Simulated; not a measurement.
# N4Be4Ca2, r2SCAN: a self-consistent calculation at fixed positions

Program: an electronic-structure code (development build), plane waves with its own PAW datasets. The cell is strained, with displaced atoms. It was generated, and needn't be a real material.

## Input

Lengths are in Å, energies in eV and positions fractional. Keys for the starting density, mixing and convergence are left out.

```yaml
crystal:
  lattice:
    - [-2.852202, 2.779138, 3.43333]
    - [2.830585, -2.779698, 3.416308]
    - [2.858828, 2.786324, -3.433783]
  atoms:
    - { symbol: "N", position: [0.32336, 0.851486, 0.170474] }
    - { symbol: "N", position: [0.836624, 0.68458, 0.49569] }
    - { symbol: "N", position: [0.624303, 0.130205, 0.798423] }
    - { symbol: "N", position: [0.163443, 0.328053, 0.499281] }
    - { symbol: Be, position: [0.923661, 0.393038, 0.286577] }
    - { symbol: Be, position: [0.387932, 0.152126, 0.512722] }
    - { symbol: Be, position: [0.148191, 0.630366, 0.73912] }
    - { symbol: Be, position: [0.615049, 0.885913, 0.516839] }
    - { symbol: Ca, position: [0.274557, 0.221242, 0.003921] }
    - { symbol: Ca, position: [0.752529, 0.723379, 0.997847] }
kpoints:
  mp_grid: { grid: [4, 4, 5], shift: [0.5, 0.0, 0.5] }
magnetization:
  spin_polarized: false
scf:
  occupations: { method: fermi_dirac }
  lower_state_search: "off"
hamiltonian:
  pseudopotentials: { kind: paw }
  xc: r2scan
basis:
  ecutwfc: 500
```

## Result

- Free energy: -5566.7272 eV per cell, -556.6727 eV per atom (its zero depends on the PAW datasets)
- Energy extrapolated to zero smearing: -5566.7272 eV per cell
- Valence electrons: 48
- k-points at the start of the run: 40
- Spin: not polarised

Electrons near each atom are the smooth valence density's integral over a sphere (radii in Å: N 1.02, Be 1.31, Ca 1.40). The spheres may overlap, only waves up to 11 Å⁻¹ are summed, and the values aren't ionic charges.

| Atom | Electrons |
|---|---|
| N 1 | 5.04 |
| N 2 | 5.01 |
| N 3 | 5.14 |
| N 4 | 5.22 |
| Be 5 | 3.70 |
| Be 6 | 4.29 |
| Be 7 | 3.60 |
| Be 8 | 4.10 |
| Ca 9 | 8.54 |
| Ca 10 | 8.50 |

Long-wave Fourier components of the smooth valence density, as the integral over the cell of the density times exp(-iG·r), in electrons:

| h k l | d, Å | Re | Im |
|---|---|---|---|
| 1 0 -1 | 4.390 | -0.80 | 0.78 |
| 0 1 0 | 4.363 | 1.82 | 0.45 |
| 0 1 -1 | 4.320 | 0.32 | 0.06 |
| 1 0 0 | 4.319 | -1.57 | -1.11 |
| 0 0 1 | 3.983 | 6.42 | 0.32 |
| 1 -1 0 | 3.974 | 7.53 | -4.00 |
| 1 1 -1 | 3.425 | 6.20 | -1.01 |
| 1 -1 -1 | 2.845 | 4.67 | -2.82 |
| 1 -1 1 | 2.783 | 3.67 | -3.73 |
| 1 1 -2 | 2.603 | -13.7 | -0.51 |
| 2 0 -1 | 2.600 | -13.7 | 0.40 |
| 1 1 0 | 2.591 | -15.4 | -0.12 |
| 0 2 -1 | 2.589 | -12.1 | -3.90 |
| 1 0 -2 | 2.382 | 7.69 | -0.46 |

This state isn't known to be the ground state.
